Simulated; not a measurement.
# BaTiO3, r2SCAN: a self-consistent calculation at fixed positions

Program: an electronic-structure code (development build), plane waves with its own PAW datasets. The cell matches entry 9014492 of the Crystallography Open Database, at 0.979 times its volume per atom.

## Input

Lengths are in Å, energies in eV and positions fractional. Keys for the starting density, mixing and convergence are left out.

```yaml
crystal:
  lattice:
    - [-3.955016, 0.0, 0.0]
    - [0.0, -2.817457, 2.827437]
    - [0.0, 2.817457, 2.827437]
  atoms:
    - { symbol: Ba, position: [0.0, 0.0, 0.0] }
    - { symbol: Ti, position: [0.5, 0.517, 0.517] }
    - { symbol: O, position: [0.0, 0.489, 0.489] }
    - { symbol: O, position: [0.5, 0.99233, 0.50453] }
    - { symbol: O, position: [0.5, 0.50453, 0.99233] }
kpoints:
  mp_grid: { grid: [5, 5, 5], shift: [0.5, 0.5, 0.5] }
magnetization:
  spin_polarized: false
scf:
  occupations: { method: fermi_dirac }
  lower_state_search: "off"
hamiltonian:
  pseudopotentials: { kind: paw }
  xc: r2scan
basis:
  ecutwfc: 500
```

## Result

- Free energy: -10183.7920 eV per cell, -2036.7584 eV per atom (its zero depends on the PAW datasets)
- Energy extrapolated to zero smearing: -10183.7920 eV per cell
- Valence electrons: 40
- k-points at the start of the run: 27
- Spin: not polarised

Electrons near each atom are the smooth valence density's integral over a sphere (radii in Å: Ba 1.40, Ti 1.40, O 0.95). The spheres may overlap, only waves up to 11 Å⁻¹ are summed, and the values aren't ionic charges.

| Atom | Electrons |
|---|---|
| Ba 1 | 7.45 |
| Ti 2 | 11.82 |
| O 3 | 5.76 |
| O 4 | 5.76 |
| O 5 | 5.76 |

Long-wave Fourier components of the smooth valence density, as its integral over the cell times exp(-iG·r), in electrons:

| h k l | d, Å | Re | Im |
|---|---|---|---|
| 0 0 1 | 3.991 | -8.47 | 0.97 |
| 0 1 0 | 3.991 | -8.47 | 0.97 |
| 1 0 0 | 3.955 | -8.51 | 0.00 |
| 0 1 1 | 2.827 | 5.28 | -1.05 |
| 0 1 -1 | 2.817 | 5.47 | 0.00 |
| 1 0 1 | 2.809 | 5.39 | -1.38 |
| 1 0 -1 | 2.809 | 5.39 | 1.38 |
| 1 1 0 | 2.809 | 5.39 | -1.38 |
| 1 -1 0 | 2.809 | 5.39 | 1.38 |
| 1 1 1 | 2.300 | 7.16 | 1.87 |
| 1 -1 -1 | 2.300 | 7.16 | -1.87 |
| 1 1 -1 | 2.295 | 7.01 | 0.00 |
| 1 -1 1 | 2.295 | 7.01 | 0.00 |
| 0 0 2 | 1.996 | 14.6 | -0.44 |

This state isn't known to be the ground state.
